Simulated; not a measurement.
# Te4La4Li4, PBE: a self-consistent calculation at fixed positions

Program: an electronic-structure code (development build), plane waves with its own PAW datasets. The cell is a known structure type with other elements put in, then strained and with its atoms displaced. It was generated, and needn't be a real material.

## Input

Lengths are in Å, energies in eV and positions fractional. Keys for the starting density, mixing and convergence are left out.

```yaml
crystal:
  lattice:
    - [8.444631, -0.072604, 0.027329]
    - [-0.043375, 4.989679, -0.022075]
    - [0.02968, -0.04013, 9.160325]
  atoms:
    - { symbol: Te, position: [0.232024, 0.296081, 0.875876] }
    - { symbol: Te, position: [0.261449, 0.751187, 0.383377] }
    - { symbol: Te, position: [0.750178, 0.289033, 0.603105] }
    - { symbol: Te, position: [0.78006, 0.761316, 0.106529] }
    - { symbol: La, position: [0.015459, 0.227992, 0.18554] }
    - { symbol: La, position: [0.468093, 0.701601, 0.686877] }
    - { symbol: La, position: [0.481873, 0.290642, 0.297631] }
    - { symbol: La, position: [0.99228, 0.754216, 0.76241] }
    - { symbol: Li, position: [0.143672, 0.316461, 0.540893] }
    - { symbol: Li, position: [0.36347, 0.71341, 0.085078] }
    - { symbol: Li, position: [0.646528, 0.217401, 0.912482] }
    - { symbol: Li, position: [0.839134, 0.76717, 0.442371] }
kpoints:
  mp_grid: { grid: [2, 4, 2], shift: [0.0, 0.0, 0.0] }
magnetization:
  spin_polarized: false
scf:
  occupations: { method: fermi_dirac }
  lower_state_search: "off"
hamiltonian:
  pseudopotentials: { kind: paw }
  xc: pbe
basis:
  ecutwfc: 420
```

## Result

- Free energy: -53747.5050 eV per cell, -4478.9587 eV per atom (its zero depends on the PAW datasets)
- Energy extrapolated to zero smearing: -53747.2791 eV per cell
- Valence electrons: 120
- k-points at the start of the run: 12
- Spin: not polarised

Electrons near each atom are the smooth valence density's integral over a sphere (radii in Å: Te 1.40, La 1.40, Li 1.40). The spheres may overlap, only waves up to 11 Å⁻¹ are summed, and the values aren't ionic charges.

| Atom | Electrons |
|---|---|
| Te 1 | 14.10 |
| Te 2 | 14.14 |
| Te 3 | 14.09 |
| Te 4 | 14.09 |
| La 5 | 8.18 |
| La 6 | 8.18 |
| La 7 | 8.21 |
| La 8 | 8.18 |
| Li 9 | 2.55 |
| Li 10 | 2.51 |
| Li 11 | 2.41 |
| Li 12 | 2.50 |

Long-wave Fourier components of the smooth valence density, as its integral over the cell times exp(-iG·r), in electrons:

| h k l | d, Å | Re | Im |
|---|---|---|---|
| 0 0 1 | 9.160 | -3.24 | 0.45 |
| 1 0 0 | 8.444 | 3.29 | -3.32 |
| 1 0 1 | 6.228 | 7.27 | 1.97 |
| 1 0 -1 | 6.189 | 8.78 | -0.46 |
| 0 1 0 | 4.989 | -9.51 | 1.05 |
| 0 0 2 | 4.580 | -8.17 | -3.76 |
| 0 1 -1 | 4.397 | -7.78 | 4.55 |
| 0 1 1 | 4.365 | 13.4 | -6.62 |
| 1 -1 0 | 4.328 | 4.13 | 3.27 |
| 1 1 0 | 4.263 | 3.69 | 3.60 |
| 2 0 0 | 4.222 | -24.9 | 6.74 |
| 1 0 2 | 4.037 | 39.8 | 1.81 |
| 1 0 -2 | 4.015 | -39.3 | 9.87 |
| 1 -1 1 | 3.930 | 27.4 | 2.91 |

This state isn't known to be the ground state.
